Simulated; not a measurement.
# HSeGaCa, PBE: a self-consistent calculation at fixed positions

Program: an electronic-structure code (development build), plane waves with its own PAW datasets. The cell is a known structure type with other elements put in, then strained and with its atoms displaced. It was generated, and needn't be a real material.

## Input

Lengths are in Å, energies in eV and positions fractional. Keys for the starting density, mixing and convergence are left out.

```yaml
crystal:
  lattice:
    - [4.362859, -0.046329, 0.005913]
    - [-2.221552, 3.813728, -0.015054]
    - [0.006883, -0.016263, 5.074206]
  atoms:
    - { symbol: H, position: [0.647479, 0.339532, 0.932097] }
    - { symbol: Se, position: [0.378329, 0.674183, 0.425581] }
    - { symbol: Ga, position: [0.65743, 0.283746, 0.520903] }
    - { symbol: Ca, position: [0.947247, 0.953536, 0.99187] }
kpoints:
  mp_grid: { grid: [5, 5, 4], shift: [0.0, 0.0, 0.5] }
magnetization:
  spin_polarized: false
scf:
  occupations: { method: fermi_dirac }
  lower_state_search: "off"
hamiltonian:
  pseudopotentials: { kind: paw }
  xc: pbe
basis:
  ecutwfc: 420
```

## Result

- Free energy: -11086.2432 eV per cell, -2771.5608 eV per atom (its zero depends on the PAW datasets)
- Energy extrapolated to zero smearing: -11086.2243 eV per cell
- Valence electrons: 40
- k-points at the start of the run: 50
- Spin: not polarised

Electrons near each atom are the smooth valence density's integral over a sphere (radii in Å: H 0.66, Se 1.40, Ga 1.40, Ca 1.40). The spheres may overlap, only waves up to 11 Å⁻¹ are summed, and the values aren't ionic charges.

| Atom | Electrons |
|---|---|
| H 1 | 0.61 |
| Se 2 | 15.08 |
| Ga 3 | 12.03 |
| Ca 4 | 8.32 |

Long-wave Fourier components of the smooth valence density, as its integral over the cell times exp(-iG·r), in electrons:

| h k l | d, Å | Re | Im |
|---|---|---|---|
| 0 0 1 | 5.074 | -14.9 | -4.06 |
| 1 -1 0 | 3.816 | -4.38 | 4.12 |
| 0 1 0 | 3.790 | -2.03 | 2.28 |
| 1 0 0 | 3.747 | -8.81 | 2.77 |
| 1 -1 1 | 3.058 | 20.5 | -2.67 |
| 0 1 -1 | 3.046 | 5.66 | -0.95 |
| 1 -1 -1 | 3.042 | 8.66 | -4.11 |
| 0 1 1 | 3.027 | 17.1 | 3.24 |
| 1 0 -1 | 3.015 | 21.6 | -1.40 |
| 1 0 1 | 3.013 | 12.1 | 4.61 |
| 0 0 2 | 2.537 | 18.8 | 6.50 |
| 1 -2 0 | 2.207 | 19.2 | -6.50 |
| 2 -1 0 | 2.181 | 18.9 | -4.01 |
| 1 1 0 | 2.167 | 18.6 | 2.30 |

This state isn't known to be the ground state.
